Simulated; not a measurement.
# C3Mo2Ho2, PBE: a self-consistent calculation at fixed positions

Program: an electronic-structure code (development build), plane waves with its own PAW datasets. The cell matches entry 1521828 of the Crystallography Open Database, at 1.038 times its volume per atom.

## Input

Lengths are in Å, energies in eV and positions fractional. Keys for the starting density, mixing and convergence are left out.

```yaml
crystal:
  lattice:
    - [0.0, 3.361696, 0.0]
    - [5.880411, -1.680848, 0.0]
    - [2.110326, 0.0, -5.329254]
  atoms:
    - { symbol: C, position: [0.7501, 0.5002, 0.7278] }
    - { symbol: C, position: [0.2499, 0.4998, 0.2722] }
    - { symbol: C, position: [0.0, 0.0, 0.0] }
    - { symbol: Mo, position: [0.1511, 0.3022, 0.6689] }
    - { symbol: Mo, position: [0.8489, 0.6978, 0.3311] }
    - { symbol: Ho, position: [0.3902, 0.7804, 0.8301] }
    - { symbol: Ho, position: [0.6098, 0.2196, 0.1699] }
kpoints:
  mp_grid: { grid: [6, 4, 4], shift: [0.5, 0.5, 0.5] }
magnetization:
  spin_polarized: false
scf:
  occupations: { method: fermi_dirac }
  lower_state_search: "off"
hamiltonian:
  pseudopotentials: { kind: paw }
  xc: pbe
basis:
  ecutwfc: 420
```

## Result

- Free energy: -33300.4246 eV per cell, -4757.2035 eV per atom (its zero depends on the PAW datasets)
- Energy extrapolated to zero smearing: -33299.7815 eV per cell
- Valence electrons: 82
- k-points at the start of the run: 48
- Spin: not polarised

Electrons near each atom are the smooth valence density's integral over a sphere (radii in Å: C 1.06, Mo 1.40, Ho 1.40). The spheres may overlap, only waves up to 11 Å⁻¹ are summed, and the values aren't ionic charges.

| Atom | Electrons |
|---|---|
| C 1 | 3.85 |
| C 2 | 3.85 |
| C 3 | 3.85 |
| Mo 4 | 12.92 |
| Mo 5 | 12.92 |
| Ho 6 | 19.07 |
| Ho 7 | 19.07 |

Long-wave Fourier components of the smooth valence density, as its integral over the cell times exp(-iG·r), in electrons:

| h k l | d, Å | Re | Im |
|---|---|---|---|
| 0 1 0 | 5.467 | -4.02 | 0.00 |
| 0 0 1 | 5.329 | 8.71 | 0.00 |
| 0 1 1 | 4.801 | -0.97 | 0.00 |
| 0 1 -1 | 3.263 | 19.4 | 0.00 |
| 1 0 0 | 3.213 | -9.69 | 0.00 |
| 1 -1 0 | 3.213 | -9.69 | 0.00 |
| 0 2 1 | 2.905 | -21.1 | 0.00 |
| 1 0 1 | 2.894 | 8.92 | 0.00 |
| 1 -1 -1 | 2.894 | 8.92 | 0.00 |
| 0 1 2 | 2.843 | -26.8 | 0.00 |
| 0 2 0 | 2.734 | -28.0 | 0.00 |
| 0 0 2 | 2.665 | -22.2 | 0.00 |
| 1 0 -1 | 2.629 | -30.0 | 0.00 |
| 1 -1 1 | 2.629 | -30.0 | 0.00 |

This state isn't known to be the ground state.
